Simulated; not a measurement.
# Cu2O2, r2SCAN +U: a self-consistent calculation at fixed positions

Program: an electronic-structure code (development build), plane waves with its own PAW datasets. The cell is a known structure type with other elements put in, at an estimated volume. It was generated, and needn't be a real material.

## Input

Lengths are in Å, energies in eV and positions fractional. Keys for the starting density, mixing and convergence are left out.

```yaml
crystal:
  lattice:
    - [4.25062865, 2.12531433, 2.12531433]
    - [2.12531433, 4.25062865, 2.12531433]
    - [2.12531433, 2.12531433, 4.25062865]
  atoms:
    - { symbol: Cu, position: [0.0, 0.0, 0.0], spin: 1.0 }
    - { symbol: Cu, position: [0.5, 0.5, 0.5], spin: 1.0 }
    - { symbol: O, position: [0.25, 0.25, 0.25] }
    - { symbol: O, position: [0.75, 0.75, 0.75] }
kpoints:
  mp_grid: { grid: [7, 7, 7], shift: [0.0, 0.0, 0.0] }
magnetization:
  spin_polarized: true
scf:
  occupations: { method: gaussian, width: 0.0107 }
hamiltonian:
  pseudopotentials: { kind: paw }
  xc: r2scan
  hubbard:
    projectors: all-electron-ortho-atomic
    sites: [{ species: Cu, l: d, u_eff: 4.01 }]
basis:
  ecutwfc: 500
```

## Result

- Free energy: -14395.1860 eV per cell, -3598.7965 eV per atom (its zero depends on the PAW datasets)
- Energy extrapolated to zero smearing: -14395.1860 eV per cell
- Valence electrons: 50
- k-points at the start of the run: 172 (the crystal's symmetry wasn't imposed)
- Spin: collinear
- Total spin moment of the cell: about 2.0 μB

Electrons near each atom are the smooth valence density's integral over a sphere (radii in Å: Cu 1.40, O 0.95). The spheres may overlap, only waves up to 11 Å⁻¹ are summed, and the values aren't ionic charges. The spin moments are the program's own, from other spheres that don't overlap.

| Atom | Electrons | Spin moment, μB |
|---|---|---|
| Cu 1 | 18.49 | 0.71 |
| Cu 2 | 18.49 | 0.71 |
| O 3 | 5.68 | 0.29 |
| O 4 | 5.68 | 0.29 |

Long-wave Fourier components of the smooth valence density, as its integral over the cell times exp(-iG·r), in electrons:

| h k l | d, Å | Re | Im |
|---|---|---|---|
| 0 0 1 | 2.563 | -0.06 | 0.00 |
| 1 0 0 | 2.563 | 0.06 | 0.00 |
| 2 2 2 | 2.454 | 18.5 | 0.00 |
| 0 1 1 | 2.454 | 18.5 | 0.00 |
| 1 0 1 | 2.454 | 18.5 | 0.00 |
| 1 1 0 | 2.454 | 18.5 | 0.00 |
| 1 1 2 | 2.125 | 30.4 | 0.00 |
| 1 2 1 | 2.125 | 30.3 | 0.00 |
| 2 1 1 | 2.125 | 30.4 | 0.00 |
| 1 2 2 | 1.950 | -0.07 | 0.00 |
| 2 2 1 | 1.950 | 0.07 | 0.00 |
| 2 2 3 | 1.636 | -0.14 | 0.00 |
| 3 2 2 | 1.636 | 0.14 | 0.00 |
| 2 3 3 | 1.503 | 20.9 | 0.00 |

This state isn't known to be the ground state.
